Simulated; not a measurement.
# PrNi2Ge2, a composed functional: a self-consistent calculation at fixed positions

Program: an electronic-structure code (development build), plane waves with its own PAW datasets. The cell is a known structure type with other elements put in, then strained and with its atoms displaced. It was generated, and needn't be a real material.

## Input

Lengths are in Å, energies in eV and positions fractional. Keys for the starting density, mixing and convergence are left out.

```yaml
crystal:
  lattice:
    - [-0.084075, 4.224172, 0.008546]
    - [4.164948, -0.084075, -0.029078]
    - [2.075805, 2.059655, -4.8471]
  atoms:
    - { symbol: Pr, position: [0.027967, 0.000472, 0.995119] }
    - { symbol: Ni, position: [0.769096, 0.228768, 0.510007] }
    - { symbol: Ni, position: [0.195421, 0.736217, 0.516896] }
    - { symbol: Ge, position: [0.324676, 0.366368, 0.263598] }
    - { symbol: Ge, position: [0.662759, 0.615775, 0.758238] }
kpoints:
  mp_grid: { grid: [5, 5, 4], shift: [0.0, 0.0, 0.0] }
magnetization:
  spin_polarized: false
scf:
  occupations: { method: fermi_dirac }
  lower_state_search: "off"
hamiltonian:
  pseudopotentials: { kind: paw }
  xc: { exchange: slater, correlation: pbe }
basis:
  ecutwfc: 420
```

## Result

- Free energy: -26533.9496 eV per cell, -5306.7899 eV per atom (its zero depends on the PAW datasets)
- Energy extrapolated to zero smearing: -26533.7197 eV per cell
- Valence electrons: 77
- k-points at the start of the run: 51
- Spin: not polarised

Electrons near each atom are the smooth valence density's integral over a sphere (radii in Å: Pr 1.40, Ni 1.38, Ge 1.40). The spheres may overlap, only waves up to 11 Å⁻¹ are summed, and the values aren't ionic charges.

| Atom | Electrons |
|---|---|
| Pr 1 | 10.41 |
| Ni 2 | 17.85 |
| Ni 3 | 17.93 |
| Ge 4 | 13.30 |
| Ge 5 | 13.41 |

Long-wave Fourier components of the smooth valence density, as its integral over the cell times exp(-iG·r), in electrons:

| h k l | d, Å | Re | Im |
|---|---|---|---|
| 0 0 1 | 4.836 | -23.3 | 3.02 |
| 1 0 0 | 3.874 | 3.68 | -0.98 |
| 1 0 1 | 3.864 | -17.8 | -0.72 |
| 0 1 1 | 3.843 | -9.06 | 0.36 |
| 0 1 0 | 3.804 | -7.30 | -0.81 |
| 1 -1 0 | 3.025 | -2.31 | -1.31 |
| 1 1 1 | 2.906 | -2.61 | -3.89 |
| 1 -1 -1 | 2.580 | 23.0 | 0.94 |
| 1 0 -1 | 2.567 | 13.4 | -0.46 |
| 0 1 2 | 2.567 | 18.7 | -0.89 |
| 1 0 2 | 2.558 | 17.8 | -1.64 |
| 1 -1 1 | 2.550 | 32.7 | -2.98 |
| 0 1 -1 | 2.532 | 16.5 | 1.39 |
| 1 1 2 | 2.499 | 32.2 | 0.64 |

This state isn't known to be the ground state.
